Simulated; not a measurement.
# NbO8Te2Cs, r2SCAN: a self-consistent calculation at fixed positions

Program: an electronic-structure code (development build), plane waves with its own PAW datasets. The cell is a known structure type with other elements put in, at an estimated volume. It was generated, and needn't be a real material.

## Input

Lengths are in Å, energies in eV and positions fractional. Keys for the starting density, mixing and convergence are left out.

```yaml
crystal:
  lattice:
    - [4.613265, 2.778371, 0.0]
    - [4.613265, -2.778371, 0.0]
    - [0.525925, 0.0, -9.37754]
  atoms:
    - { symbol: Nb, position: [0.0, 0.0, 0.5] }
    - { symbol: O, position: [0.7888, 0.7888, 0.5811] }
    - { symbol: O, position: [0.2112, 0.2112, 0.4189] }
    - { symbol: O, position: [0.6787, 0.6787, 0.851] }
    - { symbol: O, position: [0.3213, 0.3213, 0.149] }
    - { symbol: O, position: [0.3119, 0.7859, 0.6478] }
    - { symbol: O, position: [0.2141, 0.6881, 0.3522] }
    - { symbol: O, position: [0.6881, 0.2141, 0.3522] }
    - { symbol: O, position: [0.7859, 0.3119, 0.6478] }
    - { symbol: Te, position: [0.6436, 0.6436, 0.6925] }
    - { symbol: Te, position: [0.3564, 0.3564, 0.3075] }
    - { symbol: Cs, position: [0.0, 0.0, 0.0] }
kpoints:
  mp_grid: { grid: [4, 4, 2], shift: [0.0, 0.0, 0.0] }
magnetization:
  spin_polarized: false
scf:
  occupations: { method: cold, width: 0.022 }
  lower_state_search: "off"
hamiltonian:
  pseudopotentials: { kind: paw }
  xc: r2scan
basis:
  ecutwfc: 500
```

## Result

- Free energy: -28772.4858 eV per cell, -2397.7072 eV per atom (its zero depends on the PAW datasets)
- Energy extrapolated to zero smearing: -28772.4853 eV per cell
- Valence electrons: 102
- k-points at the start of the run: 14
- Spin: not polarised

Electrons near each atom are the smooth valence density's integral over a sphere (radii in Å: Nb 1.40, O 0.95, Te 1.40, Cs 1.40). The spheres may overlap, only waves up to 11 Å⁻¹ are summed, and the values aren't ionic charges.

| Atom | Electrons |
|---|---|
| Nb 1 | 11.56 |
| O 2 | 6.04 |
| O 3 | 6.04 |
| O 4 | 6.14 |
| O 5 | 6.14 |
| O 6 | 6.04 |
| O 7 | 6.04 |
| O 8 | 6.04 |
| O 9 | 6.04 |
| Te 10 | 18.18 |
| Te 11 | 18.18 |
| Cs 12 | 6.67 |

Long-wave Fourier components of the smooth valence density, as its integral over the cell times exp(-iG·r), in electrons:

| h k l | d, Å | Re | Im |
|---|---|---|---|
| 0 0 1 | 9.377 | -31.9 | 0.00 |
| 0 1 0 | 4.758 | -3.78 | 0.00 |
| 1 0 0 | 4.758 | -3.78 | 0.00 |
| 0 0 2 | 4.689 | -6.77 | 0.00 |
| 1 1 0 | 4.606 | 10.5 | 0.00 |
| 0 1 1 | 4.294 | -33.1 | 0.00 |
| 1 0 1 | 4.294 | -33.1 | 0.00 |
| 1 1 1 | 4.229 | 26.7 | 0.00 |
| 0 1 -1 | 4.194 | 27.0 | 0.00 |
| 1 0 -1 | 4.194 | 27.0 | 0.00 |
| 1 1 -1 | 4.046 | -42.4 | 0.00 |
| 0 1 2 | 3.389 | 33.7 | 0.00 |
| 1 0 2 | 3.389 | 33.7 | 0.00 |
| 1 1 2 | 3.382 | -4.96 | 0.00 |

This state isn't known to be the ground state.
